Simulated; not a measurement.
# Li2Pr2O4, PBE: a self-consistent calculation at fixed positions

Program: an electronic-structure code (development build), plane waves with its own PAW datasets. The cell is a known structure type with other elements put in, at an estimated volume. It was generated, and needn't be a real material.

## Input

Lengths are in Å, energies in eV and positions fractional. Keys for the starting density, mixing and convergence are left out.

```yaml
crystal:
  lattice:
    - [3.21160021, 0.0, 0.0]
    - [0.0, 6.59500408, 0.0]
    - [0.0, 0.0, 5.24118454]
  atoms:
    - { symbol: Li, position: [0.0, 0.5, 0.0] }
    - { symbol: Li, position: [0.5, 0.75, 0.5] }
    - { symbol: Pr, position: [0.0, 0.0, 0.0] }
    - { symbol: Pr, position: [0.5, 0.25, 0.5] }
    - { symbol: O, position: [0.0, 0.46, 0.5] }
    - { symbol: O, position: [0.5, 0.21, 0.0] }
    - { symbol: O, position: [0.5, 0.79, 0.0] }
    - { symbol: O, position: [0.0, 0.04, 0.5] }
kpoints:
  mp_grid: { grid: [6, 3, 4], shift: [0.5, 0.5, 0.0] }
magnetization:
  spin_polarized: true
scf:
  occupations: { method: fermi_dirac, width: 0.0214 }
hamiltonian:
  pseudopotentials: { kind: paw }
  xc: pbe
basis:
  ecutwfc: 420
```

## Result

- Free energy: -16556.5941 eV per cell, -2069.5743 eV per atom (its zero depends on the PAW datasets)
- Energy extrapolated to zero smearing: -16556.5866 eV per cell
- Valence electrons: 56
- k-points at the start of the run: 18
- Spin: collinear
- Total spin moment of the cell: about 4.0 μB

Electrons near each atom are the smooth valence density's integral over a sphere (radii in Å: Li 1.40, Pr 1.40, O 0.95). The spheres may overlap, only waves up to 11 Å⁻¹ are summed, and the values aren't ionic charges. The spin moments are the program's own, from other spheres that don't overlap.

| Atom | Electrons | Spin moment, μB |
|---|---|---|
| Li 1 | 2.43 | 0.01 |
| Li 2 | 2.43 | 0.01 |
| Pr 3 | 11.07 | 1.71 |
| Pr 4 | 11.07 | 1.71 |
| O 5 | 5.71 | -0.03 |
| O 6 | 5.76 | -0.04 |
| O 7 | 5.71 | -0.03 |
| O 8 | 5.76 | -0.04 |

Long-wave Fourier components of the smooth valence density, as its integral over the cell times exp(-iG·r), in electrons:

| h k l | d, Å | Re | Im |
|---|---|---|---|
| 0 1 0 | 6.595 | 10.9 | -10.9 |
| 0 1 1 | 4.103 | 8.61 | 8.61 |
| 0 1 -1 | 4.103 | 8.61 | 8.61 |
| 0 2 0 | 3.297 | 0.00 | -0.06 |
| 1 1 0 | 2.887 | 1.36 | 1.36 |
| 1 -1 0 | 2.887 | 1.36 | -1.36 |
| 0 2 1 | 2.791 | -1.38 | 0.00 |
| 0 2 -1 | 2.791 | -1.38 | 0.00 |
| 1 0 1 | 2.738 | -3.60 | 0.00 |
| 1 0 -1 | 2.738 | -3.60 | 0.00 |
| 0 0 2 | 2.621 | 29.3 | 0.00 |
| 1 1 1 | 2.529 | 0.67 | -0.67 |
| 1 1 -1 | 2.529 | 0.67 | -0.67 |
| 1 -1 1 | 2.529 | 0.67 | 0.67 |

This state isn't known to be the ground state. An open f shell has many self-consistent states, and a run often ends in a higher one.
